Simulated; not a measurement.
# Cs2Cr2Cl6, a composed functional: a self-consistent calculation at fixed positions

Program: an electronic-structure code (development build), plane waves with its own PAW datasets. The cell is a slab in vacuum. It was generated, and needn't be a real material.

## Input

Lengths are in Å, energies in eV and positions fractional. Keys for the starting density, mixing and convergence are left out.

```yaml
crystal:
  lattice:
    - [7.565785, 0.0, 0.0]
    - [0.10889, -6.15257, 0.0]
    - [0.0, 0.0, 22.40919654]
  atoms:
    - { symbol: Cs, position: [0.545794, 0.722458, 0.47904607] }
    - { symbol: Cs, position: [0.080116, 0.23291, 0.55601913] }
    - { symbol: Cr, position: [0.0425, 0.988664, 0.37971197] }
    - { symbol: Cr, position: [0.0338, 0.48881, 0.37930856] }
    - { symbol: Cl, position: [0.550241, 0.316218, 0.5662305] }
    - { symbol: Cl, position: [0.788737, 0.757111, 0.61353215] }
    - { symbol: Cl, position: [0.258143, 0.264024, 0.42560329] }
    - { symbol: Cl, position: [0.069296, 0.771123, 0.47215678] }
    - { symbol: Cl, position: [0.811366, 0.260343, 0.41798193] }
    - { symbol: Cl, position: [0.312272, 0.789336, 0.62069144] }
kpoints:
  mp_grid: { grid: [3, 3, 1], shift: [0.5, 0.0, 0.0] }
magnetization:
  spin_polarized: false
scf:
  occupations: { method: fermi_dirac }
  lower_state_search: "off"
hamiltonian:
  pseudopotentials: { kind: paw }
  xc: { exchange: r2scan, correlation: pbe }
efield:
  axis: 3
  dipole_correction: true
basis:
  ecutwfc: 500
```

## Result

- Free energy: -24638.6536 eV per cell, -2463.8654 eV per atom (its zero depends on the PAW datasets)
- Energy extrapolated to zero smearing: -24638.4026 eV per cell
- Valence electrons: 88
- k-points at the start of the run: 5
- Spin: not polarised

Electrons near each atom are the smooth valence density's integral over a sphere (radii in Å: Cs 1.40, Cr 1.40, Cl 1.28). The spheres may overlap, only waves up to 11 Å⁻¹ are summed, and the values aren't ionic charges.

| Atom | Electrons |
|---|---|
| Cs 1 | 6.69 |
| Cs 2 | 6.69 |
| Cr 3 | 12.78 |
| Cr 4 | 12.87 |
| Cl 5 | 6.11 |
| Cl 6 | 6.01 |
| Cl 7 | 6.25 |
| Cl 8 | 6.19 |
| Cl 9 | 6.24 |
| Cl 10 | 6.02 |

Long-wave Fourier components of the smooth valence density, as its integral over the cell times exp(-iG·r), in electrons:

| h k l | d, Å | Re | Im |
|---|---|---|---|
| 0 0 1 | 22.409 | -72.7 | -12.5 |
| 0 0 2 | 11.205 | 35.1 | 18.6 |
| 1 0 0 | 7.565 | 25.0 | -8.36 |
| 0 0 3 | 7.470 | 5.10 | -15.6 |
| 1 0 1 | 7.167 | -22.2 | -12.6 |
| 1 0 -1 | 7.167 | -14.3 | 25.7 |
| 1 0 2 | 6.269 | 7.89 | 25.3 |
| 1 0 -2 | 6.269 | -3.97 | -29.7 |
| 0 1 0 | 6.153 | -1.27 | 0.33 |
| 0 1 1 | 5.933 | -5.71 | 1.58 |
| 0 1 -1 | 5.933 | 8.58 | -0.21 |
| 0 0 4 | 5.602 | -29.6 | 5.98 |
| 0 1 2 | 5.393 | 7.69 | -3.49 |
| 0 1 -2 | 5.393 | -11.1 | -1.28 |

This state isn't known to be the ground state.
